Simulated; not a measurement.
# PrSr15O16, PBE +U: a self-consistent calculation at fixed positions

Program: an electronic-structure code (development build), plane waves with its own PAW datasets. The cell is a crystal's, with a point defect. It was generated, and needn't be a real material.

## Input

Lengths are in Å, energies in eV and positions fractional. Keys for the starting density, mixing and convergence are left out.

```yaml
crystal:
  lattice:
    - [-5.22806901, 5.22806901, 5.22806901]
    - [5.22806901, -5.22806901, 5.22806901]
    - [5.22806901, 5.22806901, -5.22806901]
  atoms:
    - { symbol: Pr, position: [0.0, 0.0, 0.0], spin: 2.0 }
    - { symbol: Sr, position: [0.0, 0.25, 0.75] }
    - { symbol: Sr, position: [0.0, 0.5, 0.5] }
    - { symbol: Sr, position: [0.0, 0.75, 0.25] }
    - { symbol: Sr, position: [0.25, 0.0, 0.75] }
    - { symbol: Sr, position: [0.25, 0.25, 0.5] }
    - { symbol: Sr, position: [0.25, 0.5, 0.25] }
    - { symbol: Sr, position: [0.25, 0.75, 0.0] }
    - { symbol: Sr, position: [0.5, 0.0, 0.5] }
    - { symbol: Sr, position: [0.5, 0.25, 0.25] }
    - { symbol: Sr, position: [0.5, 0.5, 0.0] }
    - { symbol: Sr, position: [0.5, 0.75, 0.75] }
    - { symbol: Sr, position: [0.75, 0.0, 0.25] }
    - { symbol: Sr, position: [0.75, 0.25, 0.0] }
    - { symbol: Sr, position: [0.75, 0.5, 0.75] }
    - { symbol: Sr, position: [0.75, 0.75, 0.5] }
    - { symbol: O, position: [0.5, 0.5, 0.5] }
    - { symbol: O, position: [0.5, 0.75, 0.25] }
    - { symbol: O, position: [0.5, 0.0, 0.0] }
    - { symbol: O, position: [0.5, 0.25, 0.75] }
    - { symbol: O, position: [0.75, 0.5, 0.25] }
    - { symbol: O, position: [0.747526512, 0.747526512, 0.0] }
    - { symbol: O, position: [0.747526512, 0.0, 0.747526512] }
    - { symbol: O, position: [0.75, 0.25, 0.5] }
    - { symbol: O, position: [0.0, 0.5, 0.0] }
    - { symbol: O, position: [0.0, 0.747526512, 0.747526512] }
    - { symbol: O, position: [0.0, 0.0, 0.5] }
    - { symbol: O, position: [0.0, 0.252473488, 0.252473488] }
    - { symbol: O, position: [0.25, 0.5, 0.75] }
    - { symbol: O, position: [0.25, 0.75, 0.5] }
    - { symbol: O, position: [0.252473488, 0.0, 0.252473488] }
    - { symbol: O, position: [0.252473488, 0.252473488, 0.0] }
kpoints:
  mp_grid: { grid: [3, 3, 3], shift: [0.5, 0.5, 0.5] }
magnetization:
  spin_polarized: true
scf:
  occupations: { method: fermi_dirac, width: 0.065 }
hamiltonian:
  pseudopotentials: { kind: paw }
  xc: pbe
  hubbard:
    projectors: all-electron-ortho-atomic
    sites: [{ species: Pr, l: f, u_eff: 6.75 }]
basis:
  ecutwfc: 420
total_charge: 1
```

## Result

- Free energy: -69233.5953 eV per cell, -2163.5499 eV per atom (its zero depends on the PAW datasets)
- Energy extrapolated to zero smearing: -69233.5953 eV per cell
- Valence electrons: 258
- k-points at the start of the run: 14 (the crystal's symmetry wasn't imposed)
- Spin: collinear

Electrons near each atom are the smooth valence density's integral over a sphere (radii in Å: Pr 1.40, Sr 1.40, O 0.95). The spheres may overlap, only waves up to 11 Å⁻¹ are summed, and the values aren't ionic charges. The spin moments are the program's own, from other spheres that don't overlap.

| Atom | Electrons | Spin moment, μB |
|---|---|---|
| Pr 1 | 10.24 | 1.95 |
| Sr 2 | 8.11 | 0.00 |
| Sr 3 | 8.11 | 0.00 |
| Sr 4 | 8.11 | 0.00 |
| Sr 5 | 8.11 | 0.00 |
| Sr 6 | 8.11 | 0.00 |
| Sr 7 | 8.11 | 0.00 |
| Sr 8 | 8.11 | 0.00 |
| Sr 9 | 8.11 | 0.00 |
| Sr 10 | 8.11 | 0.00 |
| Sr 11 | 8.11 | 0.00 |
| Sr 12 | 8.11 | 0.00 |
| Sr 13 | 8.11 | 0.00 |
| Sr 14 | 8.11 | 0.00 |
| Sr 15 | 8.11 | 0.00 |
| Sr 16 | 8.11 | 0.00 |
| O 17 | 5.60 | 0.00 |
| O 18 | 5.60 | 0.00 |
| O 19 | 5.60 | 0.00 |
| O 20 | 5.60 | 0.00 |
| O 21 | 5.60 | 0.00 |
| O 22 | 5.60 | -0.01 |
| O 23 | 5.60 | -0.01 |
| O 24 | 5.60 | 0.00 |
| O 25 | 5.60 | 0.00 |
| O 26 | 5.60 | -0.01 |
| O 27 | 5.60 | 0.00 |
| O 28 | 5.60 | -0.01 |
| O 29 | 5.60 | 0.00 |
| O 30 | 5.60 | 0.00 |
| O 31 | 5.60 | -0.01 |
| O 32 | 5.60 | -0.01 |

Eigenvalues of the Hubbard occupation matrices (spin up; spin down):

- Pr 1 4f: 0.01 0.01 0.01 0.01 0.01 1.00 1.00; 0.00 0.00 0.00 0.00 0.01 0.01 0.01

Long-wave Fourier components of the smooth valence density, as its integral over the cell times exp(-iG·r), in electrons:

| h k l | d, Å | Re | Im |
|---|---|---|---|
| 0 0 1 | 7.394 | 1.94 | 0.00 |
| 0 1 0 | 7.394 | 1.94 | 0.00 |
| 0 1 -1 | 7.394 | 1.94 | 0.00 |
| 1 0 0 | 7.394 | 1.94 | 0.00 |
| 1 0 -1 | 7.394 | 1.94 | 0.00 |
| 1 -1 0 | 7.394 | 1.94 | 0.00 |
| 1 1 -1 | 5.228 | 1.84 | 0.00 |
| 1 -1 1 | 5.228 | 1.84 | 0.00 |
| 1 -1 -1 | 5.228 | 1.84 | 0.00 |
| 0 1 1 | 4.269 | 1.35 | 0.00 |
| 0 1 -2 | 4.269 | 1.35 | 0.00 |
| 0 2 -1 | 4.269 | 1.36 | 0.00 |
| 1 0 1 | 4.269 | 1.35 | 0.00 |
| 1 0 -2 | 4.269 | 1.35 | 0.00 |

This state isn't known to be the ground state. An open f shell has many self-consistent states, and a run often ends in a higher one.
